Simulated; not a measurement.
# SbMn2Na3O6, PBE: a self-consistent calculation at fixed positions

Program: an electronic-structure code (development build), plane waves with its own PAW datasets. The cell matches entry 7700060 of the Crystallography Open Database, at 1.038 times its volume per atom.

## Input

Lengths are in Å, energies in eV and positions fractional. Keys for the starting density, mixing and convergence are left out.

```yaml
crystal:
  lattice:
    - [2.779508, 4.801768, 0.0]
    - [2.779508, -4.801768, 0.0]
    - [1.881307, 0.0, -5.468246]
  atoms:
    - { symbol: Sb, position: [0.0, 0.0, 0.0] }
    - { symbol: Mn, position: [0.6664, 0.3336, 0.0] }
    - { symbol: Mn, position: [0.3336, 0.6664, 0.0] }
    - { symbol: Na, position: [0.5, 0.5, 0.5] }
    - { symbol: Na, position: [0.8328, 0.1672, 0.5] }
    - { symbol: Na, position: [0.1672, 0.8328, 0.5] }
    - { symbol: O, position: [0.6316, 0.943, 0.2094] }
    - { symbol: O, position: [0.057, 0.3684, 0.7906] }
    - { symbol: O, position: [0.3684, 0.057, 0.7906] }
    - { symbol: O, position: [0.943, 0.6316, 0.2094] }
    - { symbol: O, position: [0.7579, 0.7579, 0.8039] }
    - { symbol: O, position: [0.2421, 0.2421, 0.1961] }
kpoints:
  mp_grid: { grid: [4, 4, 4], shift: [0.5, 0.5, 0.0] }
magnetization:
  spin_polarized: false
scf:
  occupations: { method: cold, width: 0.0182 }
  lower_state_search: "off"
hamiltonian:
  pseudopotentials: { kind: paw }
  xc: pbe
basis:
  ecutwfc: 420
```

## Result

- Free energy: -22145.2124 eV per cell, -1845.4344 eV per atom (its zero depends on the PAW datasets)
- Energy extrapolated to zero smearing: -22145.2122 eV per cell
- Valence electrons: 108
- k-points at the start of the run: 22
- Spin: not polarised

Electrons near each atom are the smooth valence density's integral over a sphere (radii in Å: Sb 1.40, Mn 1.40, Na 1.40, O 0.95). The spheres may overlap, only waves up to 11 Å⁻¹ are summed, and the values aren't ionic charges.

| Atom | Electrons |
|---|---|
| Sb 1 | 13.76 |
| Mn 2 | 14.26 |
| Mn 3 | 14.26 |
| Na 4 | 8.38 |
| Na 5 | 8.41 |
| Na 6 | 8.41 |
| O 7 | 5.65 |
| O 8 | 5.65 |
| O 9 | 5.65 |
| O 10 | 5.65 |
| O 11 | 5.66 |
| O 12 | 5.66 |

Long-wave Fourier components of the smooth valence density, as its integral over the cell times exp(-iG·r), in electrons:

| h k l | d, Å | Re | Im |
|---|---|---|---|
| 0 0 1 | 5.468 | 23.9 | 0.00 |
| 1 -1 0 | 4.802 | 1.52 | 0.00 |
| 0 1 0 | 4.611 | 2.07 | 0.00 |
| 1 0 0 | 4.611 | 2.07 | 0.00 |
| 0 1 1 | 4.158 | 0.69 | 0.00 |
| 1 0 1 | 4.158 | 0.69 | 0.00 |
| 1 -1 1 | 3.608 | 0.09 | 0.00 |
| 1 -1 -1 | 3.608 | 0.09 | 0.00 |
| 0 1 -1 | 3.114 | -1.85 | 0.00 |
| 1 0 -1 | 3.114 | -1.85 | 0.00 |
| 1 1 1 | 2.743 | 8.52 | 0.00 |
| 0 0 2 | 2.734 | 25.4 | 0.00 |
| 1 -2 0 | 2.734 | 5.08 | 0.00 |
| 2 -1 0 | 2.734 | 5.08 | 0.00 |

This state isn't known to be the ground state.
